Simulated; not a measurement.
# Nb8S8C4, PBE: a self-consistent calculation at fixed positions

Program: an electronic-structure code (development build), plane waves with its own PAW datasets. The cell is a slab in vacuum. It was generated, and needn't be a real material.

## Input

Lengths are in Å, energies in eV and positions fractional. Keys for the starting density, mixing and convergence are left out.

```yaml
crystal:
  lattice:
    - [3.453447, 0.0, 0.0]
    - [-0.394408, -8.246222, 0.0]
    - [0.0, 0.0, 21.834064]
  atoms:
    - { symbol: Nb, position: [0.938297, 0.141511, 0.109004] }
    - { symbol: Nb, position: [0.416848, 0.134784, 0.240506] }
    - { symbol: Nb, position: [0.953855, 0.139936, 0.375687] }
    - { symbol: Nb, position: [0.457288, 0.144446, 0.508857] }
    - { symbol: Nb, position: [0.429842, 0.858928, 0.066189] }
    - { symbol: Nb, position: [0.93638, 0.860567, 0.200595] }
    - { symbol: Nb, position: [0.425211, 0.860351, 0.330196] }
    - { symbol: Nb, position: [0.96833, 0.86263, 0.464787] }
    - { symbol: S, position: [0.921665, 0.665117, 0.111275] }
    - { symbol: S, position: [0.447704, 0.663258, 0.2449] }
    - { symbol: S, position: [0.959333, 0.666684, 0.375401] }
    - { symbol: S, position: [0.477646, 0.666047, 0.512395] }
    - { symbol: S, position: [0.423292, 0.329711, 0.065113] }
    - { symbol: S, position: [0.959758, 0.334017, 0.197181] }
    - { symbol: S, position: [0.434561, 0.332014, 0.33193] }
    - { symbol: S, position: [0.964813, 0.342689, 0.464756] }
    - { symbol: C, position: [0.913574, 0.997809, 0.022458] }
    - { symbol: C, position: [0.441878, 0.004031, 0.152745] }
    - { symbol: C, position: [0.942, 0.009191, 0.289554] }
    - { symbol: C, position: [0.458365, 0.000125, 0.419591] }
kpoints:
  mp_grid: { grid: [5, 3, 1], shift: [0.5, 0.5, 0.0] }
magnetization:
  spin_polarized: false
scf:
  occupations: { method: fermi_dirac }
  lower_state_search: "off"
hamiltonian:
  pseudopotentials: { kind: paw }
  xc: pbe
basis:
  ecutwfc: 420
```

## Result

- Free energy: -44646.6386 eV per cell, -2232.3319 eV per atom (its zero depends on the PAW datasets)
- Energy extrapolated to zero smearing: -44646.4711 eV per cell
- Valence electrons: 168
- k-points at the start of the run: 8
- Spin: not polarised

Electrons near each atom are the smooth valence density's integral over a sphere (radii in Å: Nb 1.40, S 1.32, C 1.06). The spheres may overlap, only waves up to 11 Å⁻¹ are summed, and the values aren't ionic charges.

| Atom | Electrons |
|---|---|
| Nb 1 | 11.45 |
| Nb 2 | 11.49 |
| Nb 3 | 11.49 |
| Nb 4 | 11.16 |
| Nb 5 | 11.29 |
| Nb 6 | 11.40 |
| Nb 7 | 11.46 |
| Nb 8 | 11.27 |
| S 9 | 5.34 |
| S 10 | 5.36 |
| S 11 | 5.33 |
| S 12 | 5.17 |
| S 13 | 5.21 |
| S 14 | 5.33 |
| S 15 | 5.36 |
| S 16 | 5.28 |
| C 17 | 3.47 |
| C 18 | 3.89 |
| C 19 | 3.92 |
| C 20 | 3.86 |

Long-wave Fourier components of the smooth valence density, as its integral over the cell times exp(-iG·r), in electrons:

| h k l | d, Å | Re | Im |
|---|---|---|---|
| 0 0 1 | 21.834 | -19.1 | -97.9 |
| 0 0 2 | 10.917 | 9.00 | -4.12 |
| 0 1 0 | 8.246 | 52.8 | -0.39 |
| 0 1 1 | 7.714 | -2.63 | -29.0 |
| 0 1 -1 | 7.714 | -3.63 | 33.8 |
| 0 0 3 | 7.278 | -17.8 | -26.0 |
| 0 1 2 | 6.580 | 1.73 | -1.04 |
| 0 1 -2 | 6.580 | 3.00 | 0.04 |
| 0 0 4 | 5.458 | 7.08 | -7.82 |
| 0 1 3 | 5.457 | -2.08 | -5.96 |
| 0 1 -3 | 5.457 | -3.69 | 11.7 |
| 0 1 4 | 4.552 | 2.69 | 0.31 |
| 0 1 -4 | 4.552 | 2.76 | 2.70 |
| 0 0 5 | 4.367 | -17.0 | -9.81 |

This state isn't known to be the ground state.
